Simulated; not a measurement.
# Li2Co2F8, a composed functional: a self-consistent calculation at fixed positions

Program: an electronic-structure code (development build), plane waves with its own PAW datasets. The cell matches entry 1000261 of the Crystallography Open Database, at 0.991 times its volume per atom.

## Input

Lengths are in Å, energies in eV and positions fractional. Keys for the starting density, mixing and convergence are left out.

```yaml
crystal:
  lattice:
    - [5.413537, 0.0, 0.0]
    - [0.0, 4.632455, 0.0]
    - [-2.266934, 0.0, 5.033824]
  atoms:
    - { symbol: Li, position: [0.5, 0.5, 0.0] }
    - { symbol: Li, position: [0.5, 0.0, 0.5] }
    - { symbol: Co, position: [0.0, 0.0, 0.0] }
    - { symbol: Co, position: [0.0, 0.5, 0.5] }
    - { symbol: F, position: [0.8532, 0.7924, 0.6668] }
    - { symbol: F, position: [0.1468, 0.2924, 0.8332] }
    - { symbol: F, position: [0.1468, 0.2076, 0.3332] }
    - { symbol: F, position: [0.8532, 0.7076, 0.1668] }
    - { symbol: F, position: [0.3249, 0.6844, 0.6239] }
    - { symbol: F, position: [0.6751, 0.1844, 0.8761] }
    - { symbol: F, position: [0.6751, 0.3156, 0.3761] }
    - { symbol: F, position: [0.3249, 0.8156, 0.1239] }
kpoints:
  mp_grid: { grid: [4, 4, 4], shift: [0.5, 0.5, 0.0] }
magnetization:
  spin_polarized: false
scf:
  occupations: { method: fermi_dirac }
  lower_state_search: "off"
hamiltonian:
  pseudopotentials: { kind: paw }
  xc: { exchange: rpbe, correlation: vwn5 }
basis:
  ecutwfc: 420
```

## Result

- Free energy: -17300.5747 eV per cell, -1441.7146 eV per atom (its zero depends on the PAW datasets)
- Energy extrapolated to zero smearing: -17300.5231 eV per cell
- Valence electrons: 96
- k-points at the start of the run: 16
- Spin: not polarised

Electrons near each atom are the smooth valence density's integral over a sphere (radii in Å: Li 1.40, Co 1.39, F 0.96). The spheres may overlap, only waves up to 11 Å⁻¹ are summed, and the values aren't ionic charges.

| Atom | Electrons |
|---|---|
| Li 1 | 3.38 |
| Li 2 | 3.38 |
| Co 3 | 17.41 |
| Co 4 | 17.41 |
| F 5 | 6.72 |
| F 6 | 6.72 |
| F 7 | 6.72 |
| F 8 | 6.72 |
| F 9 | 6.75 |
| F 10 | 6.75 |
| F 11 | 6.75 |
| F 12 | 6.75 |

Long-wave Fourier components of the smooth valence density, as its integral over the cell times exp(-iG·r), in electrons:

| h k l | d, Å | Re | Im |
|---|---|---|---|
| 1 0 0 | 4.936 | 28.4 | 0.00 |
| 0 1 1 | 3.409 | 25.8 | 0.00 |
| 0 1 -1 | 3.409 | 25.8 | 0.00 |
| 1 1 0 | 3.378 | 1.36 | 0.00 |
| 1 -1 0 | 3.378 | -1.36 | 0.00 |
| 1 1 -1 | 3.261 | 34.4 | 0.00 |
| 1 -1 -1 | 3.261 | 34.4 | 0.00 |
| 1 0 -2 | 2.744 | 17.9 | 0.00 |
| 0 0 2 | 2.517 | 16.4 | 0.00 |
| 1 1 1 | 2.499 | 13.2 | 0.00 |
| 1 -1 1 | 2.499 | 13.2 | 0.00 |
| 2 0 0 | 2.468 | 8.79 | 0.00 |
| 1 1 -2 | 2.361 | 5.82 | 0.00 |
| 1 -1 -2 | 2.361 | -5.82 | 0.00 |

This state isn't known to be the ground state.
